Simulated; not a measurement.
# Sm4Pt8, PBE +U: a self-consistent calculation at fixed positions

Program: an electronic-structure code (development build), plane waves with its own PAW datasets. The cell matches entry 1537935 of the Crystallography Open Database, at 1.013 times its volume per atom.

## Input

Lengths are in Å, energies in eV and positions fractional. Keys for the starting density, mixing and convergence are left out.

```yaml
crystal:
  lattice:
    - [3.84666262, 7.69332524, 3.84666262]
    - [3.84666262, 0.0, 3.84666262]
    - [-3.84666262, 0.0, 3.84666262]
  atoms:
    - { symbol: Sm, position: [0.0, 0.0, 0.0] }
    - { symbol: Sm, position: [0.5, 0.0, 0.5] }
    - { symbol: Sm, position: [0.25, 0.25, 0.0] }
    - { symbol: Sm, position: [0.75, 0.25, 0.5] }
    - { symbol: Pt, position: [0.125, 0.625, 0.5] }
    - { symbol: Pt, position: [0.625, 0.625, 0.0] }
    - { symbol: Pt, position: [0.375, 0.625, 0.75] }
    - { symbol: Pt, position: [0.875, 0.625, 0.25] }
    - { symbol: Pt, position: [0.375, 0.625, 0.25] }
    - { symbol: Pt, position: [0.875, 0.625, 0.75] }
    - { symbol: Pt, position: [0.125, 0.125, 0.5] }
    - { symbol: Pt, position: [0.625, 0.125, 0.0] }
kpoints:
  mp_grid: { grid: [3, 4, 4], shift: [0.5, 0.5, 0.5] }
magnetization:
  spin_polarized: true
scf:
  occupations: { method: cold, width: 0.0213 }
hamiltonian:
  pseudopotentials: { kind: paw }
  xc: pbe
  hubbard:
    projectors: all-electron-ortho-atomic
    sites: [{ species: Sm, l: f, u: 8.09, j: 0.41 }]
basis:
  ecutwfc: 420
```

## Result

- Free energy: -133169.9511 eV per cell, -11097.4959 eV per atom (its zero depends on the PAW datasets)
- Energy extrapolated to zero smearing: -133169.9511 eV per cell
- Valence electrons: 208
- k-points at the start of the run: 24 (the crystal's symmetry wasn't imposed)
- Spin: collinear

Electrons near each atom are the smooth valence density's integral over a sphere (radii in Å: Sm 1.40, Pt 1.40). The spheres may overlap, only waves up to 11 Å⁻¹ are summed, and the values aren't ionic charges. The spin moments are the program's own, from other spheres that don't overlap.

| Atom | Electrons | Spin moment, μB |
|---|---|---|
| Sm 1 | 13.96 | 5.94 |
| Sm 2 | 13.96 | 5.94 |
| Sm 3 | 13.96 | 5.94 |
| Sm 4 | 13.96 | 5.94 |
| Pt 5 | 17.11 | -0.01 |
| Pt 6 | 17.11 | -0.01 |
| Pt 7 | 17.11 | -0.02 |
| Pt 8 | 17.11 | -0.02 |
| Pt 9 | 17.11 | -0.02 |
| Pt 10 | 17.11 | -0.02 |
| Pt 11 | 17.12 | -0.02 |
| Pt 12 | 17.12 | -0.02 |

Long-wave Fourier components of the smooth valence density, as its integral over the cell times exp(-iG·r), in electrons:

| h k l | d, Å | Re | Im |
|---|---|---|---|
| 0 1 0 | 4.442 | -16.5 | 16.5 |
| 1 0 1 | 4.442 | -16.5 | 16.5 |
| 1 0 -1 | 4.442 | -16.5 | 16.5 |
| 2 1 0 | 4.442 | -16.5 | -16.5 |
| 3 1 -1 | 2.720 | 31.9 | 0.00 |
| 0 0 2 | 2.720 | 31.9 | 0.00 |
| 1 -1 1 | 2.720 | 31.9 | 0.00 |
| 1 -1 -1 | 2.720 | 31.9 | 0.00 |
| 2 2 0 | 2.720 | 31.8 | 0.00 |
| 3 1 1 | 2.720 | 31.9 | 0.00 |
| 0 1 2 | 2.320 | 36.1 | -36.1 |
| 1 2 1 | 2.320 | 36.1 | 36.1 |
| 2 1 2 | 2.320 | 36.1 | 36.1 |
| 2 1 -2 | 2.320 | 36.1 | 36.1 |

This state isn't known to be the ground state. An open f shell has many self-consistent states, and a run often ends in a higher one.
